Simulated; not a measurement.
# S8TlW5, r2SCAN: a self-consistent calculation at fixed positions

Program: an electronic-structure code (development build), plane waves with its own PAW datasets. The cell is a known structure type with other elements put in, at an estimated volume. It was generated, and needn't be a real material.

## Input

Lengths are in Å, energies in eV and positions fractional. Keys for the starting density, mixing and convergence are left out.

```yaml
crystal:
  lattice:
    - [0.0, 3.352413, 0.0]
    - [8.868508, -1.676206, 0.0]
    - [2.084244, 0.0, -8.396875]
  atoms:
    - { symbol: S, position: [0.2955, 0.519, 0.6589] }
    - { symbol: S, position: [0.7765, 0.481, 0.3411] }
    - { symbol: Tl, position: [0.0, 0.0, 0.0] }
    - { symbol: W, position: [0.555, 0.0, 0.5] }
    - { symbol: W, position: [0.1947, 0.3014, 0.5088] }
    - { symbol: W, position: [0.8933, 0.6986, 0.4912] }
    - { symbol: S, position: [0.6219, 0.1698, 0.6832] }
    - { symbol: S, position: [0.4521, 0.8302, 0.3168] }
    - { symbol: S, position: [0.7024, 0.3228, 0.9987] }
    - { symbol: S, position: [0.3796, 0.6772, 0.0013] }
    - { symbol: W, position: [0.8296, 0.5812, 0.8538] }
    - { symbol: W, position: [0.2484, 0.4188, 0.1462] }
    - { symbol: S, position: [0.9471, 0.8522, 0.6756] }
    - { symbol: S, position: [0.0949, 0.1478, 0.3244] }
kpoints:
  mp_grid: { grid: [6, 2, 2], shift: [0.0, 0.0, 0.5] }
magnetization:
  spin_polarized: false
scf:
  occupations: { method: methfessel_paxton, width: 0.0152 }
  lower_state_search: "off"
hamiltonian:
  pseudopotentials: { kind: paw }
  xc: r2scan
basis:
  ecutwfc: 500
```

## Result

- Free energy: -70698.0242 eV per cell, -5049.8589 eV per atom (its zero depends on the PAW datasets)
- Energy extrapolated to zero smearing: -70698.0243 eV per cell
- Valence electrons: 131
- k-points at the start of the run: 12
- Spin: not polarised

Electrons near each atom are the smooth valence density's integral over a sphere (radii in Å: S 1.32, Tl 1.40, W 1.40). The spheres may overlap, only waves up to 11 Å⁻¹ are summed, and the values aren't ionic charges.

| Atom | Electrons |
|---|---|
| S 1 | 5.65 |
| S 2 | 5.65 |
| Tl 3 | 11.17 |
| W 4 | 12.67 |
| W 5 | 12.66 |
| W 6 | 12.66 |
| S 7 | 5.63 |
| S 8 | 5.63 |
| S 9 | 5.67 |
| S 10 | 5.67 |
| W 11 | 12.65 |
| W 12 | 12.65 |
| S 13 | 5.74 |
| S 14 | 5.74 |

Long-wave Fourier components of the smooth valence density, as its integral over the cell times exp(-iG·r), in electrons:

| h k l | d, Å | Re | Im |
|---|---|---|---|
| 0 1 0 | 8.607 | -9.62 | 0.00 |
| 0 0 1 | 8.397 | -15.2 | 0.00 |
| 0 1 1 | 6.898 | -18.2 | 0.00 |
| 0 1 -1 | 5.396 | -1.63 | 0.00 |
| 0 2 0 | 4.304 | 9.96 | 0.00 |
| 0 2 1 | 4.270 | 28.7 | 0.00 |
| 0 0 2 | 4.198 | 28.0 | 0.00 |
| 0 1 2 | 4.192 | 1.18 | 0.00 |
| 0 2 -1 | 3.503 | 1.65 | 0.00 |
| 0 1 -2 | 3.459 | 19.3 | 0.00 |
| 0 2 2 | 3.449 | 11.8 | 0.00 |
| 1 -1 0 | 3.291 | 9.84 | 0.56 |
| 1 0 0 | 3.291 | 9.83 | 0.56 |
| 1 0 1 | 3.113 | -5.98 | 2.35 |

This state isn't known to be the ground state.
